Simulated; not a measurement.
# CSnRh, PBE0: a self-consistent calculation at fixed positions

Program: an electronic-structure code (development build), plane waves with its own PAW datasets. The cell is a known structure type with other elements put in, then strained and with its atoms displaced. It was generated, and needn't be a real material.

## Input

Lengths are in Å, energies in eV and positions fractional. Keys for the starting density, mixing and convergence are left out.

```yaml
crystal:
  lattice:
    - [0.016332, 2.863129, 3.007209]
    - [2.981749, -0.012575, 3.036115]
    - [2.948945, 2.859232, 0.020229]
  atoms:
    - { symbol: C, position: [0.030261, 0.016484, 0.046977] }
    - { symbol: Sn, position: [0.186818, 0.262434, 0.310746] }
    - { symbol: Rh, position: [0.482086, 0.512554, 0.51747] }
kpoints:
  mp_grid: { grid: [3, 3, 3], shift: [0, 0, 0] }
magnetization:
  spin_polarized: false
scf:
  occupations: { method: fermi_dirac, width: 0.1338 }
hamiltonian:
  pseudopotentials: { kind: paw }
  xc: pbe0
basis:
  ecutwfc: 420
```

## Result

The hybrid ran on the mesh above. Its free energy and density were then corrected to a 5×5×5 mesh, by adding the change that a PBE run showed between the two meshes.

- Free energy: -12677.5380 eV per cell, -4225.8460 eV per atom (its zero depends on the PAW datasets)
- Valence electrons: 35
- k-points at the start of the run: 14
- Spin: not polarised

Electrons near each atom are the smooth valence density's integral over a sphere (radii in Å: C 1.06, Sn 1.40, Rh 1.40). The spheres may overlap, only waves up to 11 Å⁻¹ are summed, and the values aren't ionic charges.

| Atom | Electrons |
|---|---|
| C 1 | 3.26 |
| Sn 2 | 12.51 |
| Rh 3 | 16.43 |

Long-wave Fourier components of the smooth valence density, as its integral over the cell times exp(-iG·r), in electrons:

| h k l | d, Å | Re | Im |
|---|---|---|---|
| 0 1 0 | 3.427 | -9.97 | -8.29 |
| 1 1 1 | 3.407 | -9.14 | 8.43 |
| 1 0 0 | 3.384 | -5.77 | -9.97 |
| 0 0 1 | 3.377 | -12.6 | -7.72 |
| 1 1 0 | 3.011 | 5.23 | -2.85 |
| 0 1 1 | 2.957 | 5.32 | 0.75 |
| 1 0 1 | 2.867 | 4.46 | -1.06 |
| 1 2 1 | 2.127 | 13.9 | -2.68 |
| 1 0 -1 | 2.093 | 12.2 | 5.63 |
| 0 1 -1 | 2.080 | 13.6 | 2.09 |
| 2 1 1 | 2.074 | 13.1 | 1.31 |
| 1 -1 0 | 2.064 | 13.0 | 3.76 |
| 1 1 2 | 2.053 | 12.5 | -4.45 |
| 1 2 0 | 1.815 | -6.10 | 4.38 |

This state isn't known to be the ground state.
